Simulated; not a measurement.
# Zr4Cu2S7, r2SCAN: a self-consistent calculation at fixed positions

Program: an electronic-structure code (development build), plane waves with its own PAW datasets. The cell is a crystal's, with a point defect. It was generated, and needn't be a real material.

## Input

Lengths are in Å, energies in eV and positions fractional. Keys for the starting density, mixing and convergence are left out.

```yaml
crystal:
  lattice:
    - [0.020661, 5.153277, 5.174056]
    - [5.192247, 0.006509, 5.188208]
    - [5.178781, 5.153962, 0.019975]
  atoms:
    - { symbol: Zr, position: [0.634521, 0.597297, 0.643959] }
    - { symbol: Zr, position: [0.127068, 0.619732, 0.624586] }
    - { symbol: Zr, position: [0.648331, 0.621078, 0.161877] }
    - { symbol: Zr, position: [0.616054, 0.110494, 0.657022] }
    - { symbol: Cu, position: [0.025718, 0.977994, 0.014854] }
    - { symbol: Cu, position: [0.237228, 0.247498, 0.273586] }
    - { symbol: S, position: [0.360635, 0.871573, 0.906066] }
    - { symbol: S, position: [0.369426, 0.395768, 0.882488] }
    - { symbol: S, position: [0.889325, 0.37795, 0.866997] }
    - { symbol: S, position: [0.869821, 0.378575, 0.356692] }
    - { symbol: S, position: [0.882767, 0.862222, 0.885898] }
    - { symbol: S, position: [0.35333, 0.879426, 0.380385] }
    - { symbol: S, position: [0.875462, 0.896372, 0.368003] }
kpoints:
  mp_grid: { grid: [3, 3, 3], shift: [0.5, 0.0, 0.5] }
magnetization:
  spin_polarized: false
scf:
  occupations: { method: fermi_dirac }
  lower_state_search: "off"
hamiltonian:
  pseudopotentials: { kind: paw }
  xc: r2scan
total_charge: -2
basis:
  ecutwfc: 500
```

## Result

- Free energy: -36379.1246 eV per cell, -2798.3942 eV per atom (its zero depends on the PAW datasets)
- Energy extrapolated to zero smearing: -36379.0163 eV per cell
- Valence electrons: 130
- k-points at the start of the run: 14
- Spin: not polarised

Electrons near each atom are the smooth valence density's integral over a sphere (radii in Å: Zr 1.40, Cu 1.40, S 1.32). The spheres may overlap, only waves up to 11 Å⁻¹ are summed, and the values aren't ionic charges.

| Atom | Electrons |
|---|---|
| Zr 1 | 10.13 |
| Zr 2 | 10.14 |
| Zr 3 | 10.39 |
| Zr 4 | 10.06 |
| Cu 5 | 19.27 |
| Cu 6 | 18.73 |
| S 7 | 5.74 |
| S 8 | 5.62 |
| S 9 | 5.60 |
| S 10 | 5.84 |
| S 11 | 5.62 |
| S 12 | 5.62 |
| S 13 | 5.62 |

Long-wave Fourier components of the smooth valence density, as its integral over the cell times exp(-iG·r), in electrons:

| h k l | d, Å | Re | Im |
|---|---|---|---|
| 1 1 1 | 5.983 | -1.79 | 7.29 |
| 0 1 0 | 5.973 | 6.15 | 1.36 |
| 0 0 1 | 5.952 | 6.52 | -2.72 |
| 1 0 0 | 5.951 | 10.8 | -3.69 |
| 0 1 1 | 5.175 | 2.85 | -1.72 |
| 1 1 0 | 5.171 | 0.03 | -6.54 |
| 1 0 1 | 5.150 | 0.65 | -8.05 |
| 1 2 1 | 3.670 | 34.5 | -5.35 |
| 1 1 2 | 3.653 | 35.1 | -1.91 |
| 2 1 1 | 3.651 | 33.3 | -7.73 |
| 1 -1 0 | 3.648 | 26.9 | -6.18 |
| 0 1 -1 | 3.647 | 27.4 | 6.49 |
| 1 0 -1 | 3.646 | 27.3 | 3.55 |
| 1 2 2 | 3.126 | 15.9 | -30.0 |

This state isn't known to be the ground state.
